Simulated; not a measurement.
# Tm2Tl2, PBE +U: a self-consistent calculation at fixed positions

Program: an electronic-structure code (development build), plane waves with its own PAW datasets. The cell matches entry 1527556 of the Crystallography Open Database, at 0.991 times its volume per atom.

## Input

Lengths are in Å, energies in eV and positions fractional. Keys for the starting density, mixing and convergence are left out.

```yaml
crystal:
  lattice:
    - [7.40022657, 0.0, 0.0]
    - [0.0, 3.70011328, 0.0]
    - [0.0, 0.0, 3.70011328]
  atoms:
    - { symbol: Tm, position: [0.25, 0.5, 0.5], spin: 2, spin_axis: [1.0, 0.0, 0.0] }
    - { symbol: Tm, position: [0.75, 0.5, 0.5], spin: 2, spin_axis: [1.0, 0.0, 0.0] }
    - { symbol: Tl, position: [0.0, 0.0, 0.0] }
    - { symbol: Tl, position: [0.5, 0.0, 0.0] }
kpoints:
  mp_grid: { grid: [3, 5, 5], shift: [0.0, 0.5, 0.5] }
magnetization:
  noncollinear: true
  spin_orbit: false
scf:
  occupations: { method: fermi_dirac, width: 0.1075 }
hamiltonian:
  pseudopotentials: { kind: paw }
  xc: pbe
  hubbard:
    projectors: atomic
    sites: [{ species: Tm, l: f, u: 5.9, j: 0.63 }]
basis:
  ecutwfc: 420
```

## Result

- Free energy: -48712.0256 eV per cell, -12178.0064 eV per atom (its zero depends on the PAW datasets)
- Energy extrapolated to zero smearing: -48711.9958 eV per cell
- Valence electrons: 72
- k-points at the start of the run: 12
- Spin: spinor wavefunctions
- Total spin moment of the cell: about (2.1, 0.0, 0.0) μB

Electrons near each atom are the smooth valence density's integral over a sphere (radii in Å: Tm 1.40, Tl 1.40). The spheres may overlap, only waves up to 11 Å⁻¹ are summed, and the values aren't ionic charges. The spin moments are the program's own, under a smooth weight round each atom that overlaps its neighbours', so an atom can show some of a neighbour's spin and they needn't add up to the total.

| Atom | Electrons | Spin moment (x, y, z), μB |
|---|---|---|
| Tm 1 | 20.96 | 1.01, 0.00, 0.00 |
| Tm 2 | 20.96 | 1.01, 0.00, 0.00 |
| Tl 3 | 11.41 | 0.00, 0.00, 0.00 |
| Tl 4 | 11.41 | 0.00, 0.00, 0.00 |

Eigenvalues of the Hubbard occupation matrices (spin and orbital together):

- Tm 1 4f: 0.00 0.98 0.99 0.99 0.99 0.99 0.99 0.99 0.99 0.99 0.99 1.00 1.00 1.00
- Tm 2 4f: 0.00 0.98 0.99 0.99 0.99 0.99 0.99 0.99 0.99 0.99 0.99 1.00 1.00 1.00

Long-wave Fourier components of the smooth valence density, as its integral over the cell times exp(-iG·r), in electrons:

| h k l | d, Å | Re | Im |
|---|---|---|---|
| 2 0 0 | 3.700 | -18.3 | 0.00 |
| 0 0 1 | 3.700 | -18.3 | 0.00 |
| 0 1 0 | 3.700 | -18.3 | 0.00 |
| 2 0 1 | 2.616 | 40.8 | 0.00 |
| 2 0 -1 | 2.616 | 40.8 | 0.00 |
| 2 1 0 | 2.616 | 40.8 | 0.00 |
| 2 -1 0 | 2.616 | 40.8 | 0.00 |
| 0 1 1 | 2.616 | 40.8 | 0.00 |
| 0 1 -1 | 2.616 | 40.8 | 0.00 |
| 2 1 1 | 2.136 | -16.7 | 0.00 |
| 2 1 -1 | 2.136 | -16.7 | 0.00 |
| 2 -1 1 | 2.136 | -16.7 | 0.00 |
| 2 -1 -1 | 2.136 | -16.7 | 0.00 |
| 4 0 0 | 1.850 | 28.1 | 0.00 |

This state isn't known to be the ground state. An open f shell has many self-consistent states, and a run often ends in a higher one.
